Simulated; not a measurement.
# P2Sr2Ag2, PBE: a self-consistent calculation at fixed positions

Program: an electronic-structure code (development build), plane waves with its own PAW datasets. The cell is strained, with displaced atoms. It was generated, and needn't be a real material.

## Input

Lengths are in Å, energies in eV and positions fractional. Keys for the starting density, mixing and convergence are left out.

```yaml
crystal:
  lattice:
    - [4.299523, 0.095185, 0.100523]
    - [-2.067329, 3.859717, -0.077177]
    - [0.187639, -0.058015, 8.358252]
  atoms:
    - { symbol: P, position: [0.333144, 0.674571, 0.247455] }
    - { symbol: P, position: [0.682794, 0.358489, 0.748838] }
    - { symbol: Sr, position: [0.023052, 0.016883, 0.999587] }
    - { symbol: Sr, position: [0.002877, 0.004318, 0.493741] }
    - { symbol: Ag, position: [0.331868, 0.683565, 0.748256] }
    - { symbol: Ag, position: [0.656712, 0.341589, 0.253333] }
kpoints:
  mp_grid: { grid: [5, 5, 2], shift: [0.0, 0.5, 0.0] }
magnetization:
  spin_polarized: false
scf:
  occupations: { method: fermi_dirac }
  lower_state_search: "off"
hamiltonian:
  pseudopotentials: { kind: paw }
  xc: pbe
basis:
  ecutwfc: 420
```

## Result

- Free energy: -23785.4179 eV per cell, -3964.2363 eV per atom (its zero depends on the PAW datasets)
- Energy extrapolated to zero smearing: -23785.4152 eV per cell
- Valence electrons: 68
- k-points at the start of the run: 26
- Spin: not polarised

Electrons near each atom are the smooth valence density's integral over a sphere (radii in Å: P 1.39, Sr 1.40, Ag 1.40). The spheres may overlap, only waves up to 11 Å⁻¹ are summed, and the values aren't ionic charges.

| Atom | Electrons |
|---|---|
| P 1 | 4.54 |
| P 2 | 4.52 |
| Sr 3 | 8.03 |
| Sr 4 | 8.04 |
| Ag 5 | 18.20 |
| Ag 6 | 18.21 |

Long-wave Fourier components of the smooth valence density, as the integral over the cell of the density times exp(-iG·r), in electrons:

| h k l | d, Å | Re | Im |
|---|---|---|---|
| 0 0 1 | 8.351 | -0.53 | -0.31 |
| 0 0 2 | 4.175 | -23.8 | 0.70 |
| 0 1 0 | 3.904 | -5.14 | 0.64 |
| 1 0 0 | 3.833 | -6.05 | -1.39 |
| 1 -1 0 | 3.695 | -5.46 | -1.97 |
| 0 1 -1 | 3.558 | 20.6 | -1.59 |
| 1 0 1 | 3.529 | 19.6 | 0.02 |
| 0 1 1 | 3.516 | -20.2 | 1.03 |
| 1 0 -1 | 3.440 | -19.1 | -1.70 |
| 1 -1 1 | 3.439 | -19.4 | -2.78 |
| 1 -1 -1 | 3.321 | 19.6 | 2.61 |
| 0 1 -2 | 2.874 | 21.3 | -1.93 |
| 1 0 2 | 2.873 | 22.3 | -0.06 |
| 1 -1 2 | 2.834 | 22.9 | 1.70 |

This state isn't known to be the ground state.
